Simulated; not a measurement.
# K3AuIn3Si2, a composed functional: a self-consistent calculation at fixed positions

Program: an electronic-structure code (development build), plane waves with its own PAW datasets. The cell is a known structure type with other elements put in, at an estimated volume. It was generated, and needn't be a real material.

## Input

Lengths are in Å, energies in eV and positions fractional. Keys for the starting density, mixing and convergence are left out.

```yaml
crystal:
  lattice:
    - [7.869625, 0.0, 0.0]
    - [-3.934812, 6.8153, 0.0]
    - [0.0, 0.0, 4.756006]
  atoms:
    - { symbol: K, position: [0.4197, 0.0, 0.5] }
    - { symbol: K, position: [0.5803, 0.5803, 0.5] }
    - { symbol: K, position: [0.0, 0.4197, 0.5] }
    - { symbol: Au, position: [0.0, 0.0, 0.5] }
    - { symbol: In, position: [0.7512, 0.0, 0.0] }
    - { symbol: In, position: [0.2488, 0.2488, 0.0] }
    - { symbol: In, position: [0.0, 0.7512, 0.0] }
    - { symbol: Si, position: [0.3333, 0.6667, 0.0] }
    - { symbol: Si, position: [0.6667, 0.3333, 0.0] }
kpoints:
  mp_grid: { grid: [2, 2, 2], shift: [0, 0, 0] }
magnetization:
  spin_polarized: false
scf:
  occupations: { method: cold, width: 0.0209 }
hamiltonian:
  pseudopotentials: { kind: paw }
  xc: { exchange: pbe, correlation: pbe, exx: { coeff: 0.171 } }
basis:
  ecutwfc: 420
```

## Result

The hybrid ran on the mesh above. Its free energy and density were then corrected to a 3×3×4 mesh, by adding the change that a PBE run showed between the two meshes.

- Free energy: -35836.2621 eV per cell, -3981.8069 eV per atom (its zero depends on the PAW datasets)
- Valence electrons: 93
- k-points at the start of the run: 6
- Spin: not polarised

Electrons near each atom are the smooth valence density's integral over a sphere (radii in Å: K 1.40, Au 1.40, In 1.40, Si 1.40). The spheres may overlap, only waves up to 11 Å⁻¹ are summed, and the values aren't ionic charges.

| Atom | Electrons |
|---|---|
| K 1 | 7.89 |
| K 2 | 7.89 |
| K 3 | 7.89 |
| Au 4 | 17.76 |
| In 5 | 11.33 |
| In 6 | 11.33 |
| In 7 | 11.33 |
| Si 8 | 2.91 |
| Si 9 | 2.91 |

Long-wave Fourier components of the smooth valence density, as its integral over the cell times exp(-iG·r), in electrons:

| h k l | d, Å | Re | Im |
|---|---|---|---|
| 0 1 0 | 6.815 | 19.8 | 0.00 |
| 1 0 0 | 6.815 | 19.8 | 0.00 |
| 1 -1 0 | 6.815 | 19.8 | 0.00 |
| 0 0 1 | 4.756 | -0.73 | 0.00 |
| 1 1 0 | 3.935 | 1.59 | 7.04 |
| 2 -1 0 | 3.935 | 1.59 | -7.04 |
| 1 -2 0 | 3.935 | 1.59 | 7.04 |
| 0 1 1 | 3.900 | -2.14 | -0.01 |
| 0 1 -1 | 3.900 | -2.14 | -0.01 |
| 1 0 1 | 3.900 | -2.14 | -0.01 |
| 1 0 -1 | 3.900 | -2.14 | -0.01 |
| 1 -1 1 | 3.900 | -2.15 | 0.00 |
| 1 -1 -1 | 3.900 | -2.15 | 0.00 |
| 0 2 0 | 3.408 | 14.7 | 0.02 |

This state isn't known to be the ground state.
